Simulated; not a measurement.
# Ba3Mg6Si6, a composed functional: a self-consistent calculation at fixed positions

Program: an electronic-structure code (development build), plane waves with its own PAW datasets. The cell is a slab in vacuum. It was generated, and needn't be a real material.

## Input

Lengths are in Å, energies in eV and positions fractional. Keys for the starting density, mixing and convergence are left out.

```yaml
crystal:
  lattice:
    - [4.540858, 0.0, 0.0]
    - [-2.192501, -5.922693, 0.0]
    - [0.0, 0.0, 28.85014882]
  atoms:
    - { symbol: Ba, position: [0.128475, 0.254361, 0.40744581] }
    - { symbol: Ba, position: [0.270198, 0.579774, 0.56040304] }
    - { symbol: Ba, position: [0.410554, 0.859872, 0.70537414] }
    - { symbol: Mg, position: [0.274902, 0.546945, 0.29462586] }
    - { symbol: Mg, position: [0.395305, 0.828208, 0.44413923] }
    - { symbol: Mg, position: [0.581908, 0.180402, 0.58913497] }
    - { symbol: Mg, position: [0.795311, 0.690105, 0.36684039] }
    - { symbol: Mg, position: [0.034803, 0.999031, 0.52222652] }
    - { symbol: Mg, position: [0.110884, 0.285386, 0.66552139] }
    - { symbol: Si, position: [0.614375, 0.300321, 0.31949906] }
    - { symbol: Si, position: [0.822363, 0.61186, 0.46218432] }
    - { symbol: Si, position: [0.933231, 0.876921, 0.60979653] }
    - { symbol: Si, position: [0.443913, 0.939008, 0.34843367] }
    - { symbol: Si, position: [0.581372, 0.199603, 0.50360282] }
    - { symbol: Si, position: [0.740991, 0.518043, 0.64556164] }
kpoints:
  mp_grid: { grid: [4, 3, 1], shift: [0.0, 0.5, 0.0] }
magnetization:
  spin_polarized: false
scf:
  occupations: { method: fermi_dirac }
  lower_state_search: "off"
hamiltonian:
  pseudopotentials: { kind: paw }
  xc: { exchange: r2scan, correlation: pbesol }
efield:
  axis: 3
  dipole_correction: true
basis:
  ecutwfc: 500
```

## Result

- Free energy: -33344.2514 eV per cell, -2222.9501 eV per atom (its zero depends on the PAW datasets)
- Energy extrapolated to zero smearing: -33344.1592 eV per cell
- Valence electrons: 114
- k-points at the start of the run: 7
- Spin: not polarised

Electrons near each atom are the smooth valence density's integral over a sphere (radii in Å: Ba 1.40, Mg 1.40, Si 1.40). The spheres may overlap, only waves up to 11 Å⁻¹ are summed, and the values aren't ionic charges.

| Atom | Electrons |
|---|---|
| Ba 1 | 7.41 |
| Ba 2 | 7.44 |
| Ba 3 | 7.35 |
| Mg 4 | 8.77 |
| Mg 5 | 9.01 |
| Mg 6 | 9.09 |
| Mg 7 | 8.98 |
| Mg 8 | 9.10 |
| Mg 9 | 8.93 |
| Si 10 | 3.28 |
| Si 11 | 3.23 |
| Si 12 | 3.35 |
| Si 13 | 3.34 |
| Si 14 | 3.35 |
| Si 15 | 3.38 |

Long-wave Fourier components of the smooth valence density, as the integral over the cell of the density times exp(-iG·r), in electrons:

| h k l | d, Å | Re | Im |
|---|---|---|---|
| 0 0 1 | 28.850 | -79.5 | 0.58 |
| 0 0 2 | 14.425 | 13.0 | -1.04 |
| 0 0 3 | 9.617 | 22.1 | 1.88 |
| 0 0 4 | 7.213 | -11.8 | -2.76 |
| 0 1 0 | 5.923 | 0.82 | 3.27 |
| 0 1 1 | 5.802 | 4.42 | 9.18 |
| 0 1 -1 | 5.802 | -15.1 | -12.2 |
| 0 0 5 | 5.770 | -6.52 | 2.98 |
| 0 1 2 | 5.479 | -2.04 | -6.01 |
| 0 1 -2 | 5.479 | 28.1 | 5.69 |
| 0 1 3 | 5.043 | -1.79 | -8.86 |
| 0 1 -3 | 5.043 | -25.7 | 3.95 |
| 0 0 6 | 4.808 | 3.70 | -3.58 |
| 0 1 4 | 4.577 | 3.97 | 13.4 |

This state isn't known to be the ground state.
